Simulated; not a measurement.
# SSr, a composed functional: a self-consistent calculation at fixed positions

Program: an electronic-structure code (development build), plane waves with its own PAW datasets. The cell is a crystal's, with a point defect. It was generated, and needn't be a real material.

## Input

Lengths are in Å, energies in eV and positions fractional. Keys for the starting density, mixing and convergence are left out.

```yaml
crystal:
  lattice:
    - [-0.004673, 3.124003, 3.106662]
    - [3.120016, 0.041104, 3.060885]
    - [3.132436, 3.090646, 0.028683]
  atoms:
    - { symbol: S, position: [0.653495, 0.426735, 0.48782] }
    - { symbol: Sr, position: [0.967367, 0.938711, 0.067149] }
kpoints:
  mp_grid: { grid: [5, 5, 5], shift: [0.0, 0.0, 0.0] }
magnetization:
  spin_polarized: false
scf:
  occupations: { method: tetrahedron }
  lower_state_search: "off"
hamiltonian:
  pseudopotentials: { kind: paw }
  xc:
    exchange: { pbe: { weight: 1.0, kappa: 0.542, mu: 0.1812 } }
    correlation: pbe
basis:
  ecutwfc: 420
```

## Result

- Free energy: -4412.8705 eV per cell, -2206.4352 eV per atom (its zero depends on the PAW datasets)
- Valence electrons: 16
- k-points at the start of the run: 63
- Spin: not polarised

Electrons near each atom are the smooth valence density's integral over a sphere (radii in Å: S 1.32, Sr 1.40). The spheres may overlap, only waves up to 11 Å⁻¹ are summed, and the values aren't ionic charges.

| Atom | Electrons |
|---|---|
| S 1 | 5.37 |
| Sr 2 | 8.11 |

Long-wave Fourier components of the smooth valence density, as its integral over the cell times exp(-iG·r), in electrons:

| h k l | d, Å | Re | Im |
|---|---|---|---|
| 1 0 0 | 3.606 | 3.52 | 4.10 |
| 1 1 1 | 3.599 | 2.30 | 2.43 |
| 0 0 1 | 3.554 | 1.57 | -2.55 |
| 0 1 0 | 3.535 | 2.00 | 0.52 |
| 0 1 1 | 3.128 | 7.39 | 1.33 |
| 1 0 1 | 3.086 | 6.47 | -3.26 |
| 1 1 0 | 3.069 | 6.40 | 1.24 |
| 2 1 1 | 2.203 | 2.88 | -0.10 |
| 1 1 2 | 2.200 | 3.87 | -1.13 |
| 1 0 -1 | 2.197 | 2.90 | 0.68 |
| 1 -1 0 | 2.194 | 2.99 | -1.66 |
| 1 2 1 | 2.185 | 3.51 | 1.49 |
| 0 1 -1 | 2.150 | 2.85 | 2.33 |
| 1 -1 -1 | 1.887 | 1.96 | 1.02 |

This state isn't known to be the ground state.
